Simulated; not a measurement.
# ZnBr2, PBEsol with spin-orbit coupling: a self-consistent calculation at fixed positions

Program: an electronic-structure code (development build), plane waves with its own PAW datasets. The cell is strained, with displaced atoms. It was generated, and needn't be a real material.

## Input

Lengths are in Å, energies in eV and positions fractional. Keys for the starting density, mixing and convergence are left out.

```yaml
crystal:
  lattice:
    - [3.902756, -0.00196, 0.036749]
    - [-1.953075, 3.383756, -0.02328]
    - [0.059661, -2.264202, 6.219542]
  atoms:
    - { symbol: Zn, position: [0.041155, 0.034191, 0.002496] }
    - { symbol: Br, position: [0.278031, 0.488279, 0.73669] }
    - { symbol: Br, position: [0.683019, 0.491719, 0.266469] }
kpoints:
  mp_grid: { grid: [5, 6, 3], shift: [0.0, 0.0, 0.5] }
magnetization:
  noncollinear: true
  spin_orbit: true
scf:
  occupations: { method: fermi_dirac }
hamiltonian:
  pseudopotentials: { kind: paw_fr }
  xc: pbesol
basis:
  ecutwfc: 420
```

## Result

- Free energy: -8756.5971 eV per cell, -2918.8657 eV per atom (its zero depends on the PAW datasets)
- Energy extrapolated to zero smearing: -8756.5971 eV per cell
- Valence electrons: 26
- k-points at the start of the run: 46
- Spin: spinor wavefunctions, with every site's spin moment under 0.01 μB

Electrons near each atom are the smooth valence density's integral over a sphere (radii in Å: Zn 1.40, Br 1.40). The spheres may overlap, only waves up to 11 Å⁻¹ are summed, and the values aren't ionic charges.

| Atom | Electrons |
|---|---|
| Zn 1 | 10.84 |
| Br 2 | 5.98 |
| Br 3 | 6.00 |

Long-wave Fourier components of the smooth valence density, as its integral over the cell times exp(-iG·r), in electrons:

| h k l | d, Å | Re | Im |
|---|---|---|---|
| 0 0 1 | 6.215 | 9.66 | -0.16 |
| 1 0 0 | 3.333 | 6.47 | -2.50 |
| 0 1 -1 | 3.330 | 9.14 | -1.69 |
| 1 -1 0 | 3.317 | 10.8 | -0.26 |
| 1 -1 1 | 3.197 | 2.45 | -0.83 |
| 0 1 0 | 3.177 | 2.13 | -2.26 |
| 1 0 -1 | 3.162 | 2.59 | -2.87 |
| 0 0 2 | 3.108 | 2.54 | -0.15 |
| 1 0 1 | 2.755 | 12.3 | -1.65 |
| 0 1 -2 | 2.742 | 12.4 | -1.09 |
| 1 -1 -1 | 2.715 | 12.1 | 0.06 |
| 1 -1 2 | 2.527 | 6.99 | -0.59 |
| 0 1 1 | 2.502 | 7.62 | -1.71 |
| 1 0 -2 | 2.486 | 8.92 | -1.47 |

This state isn't known to be the ground state.
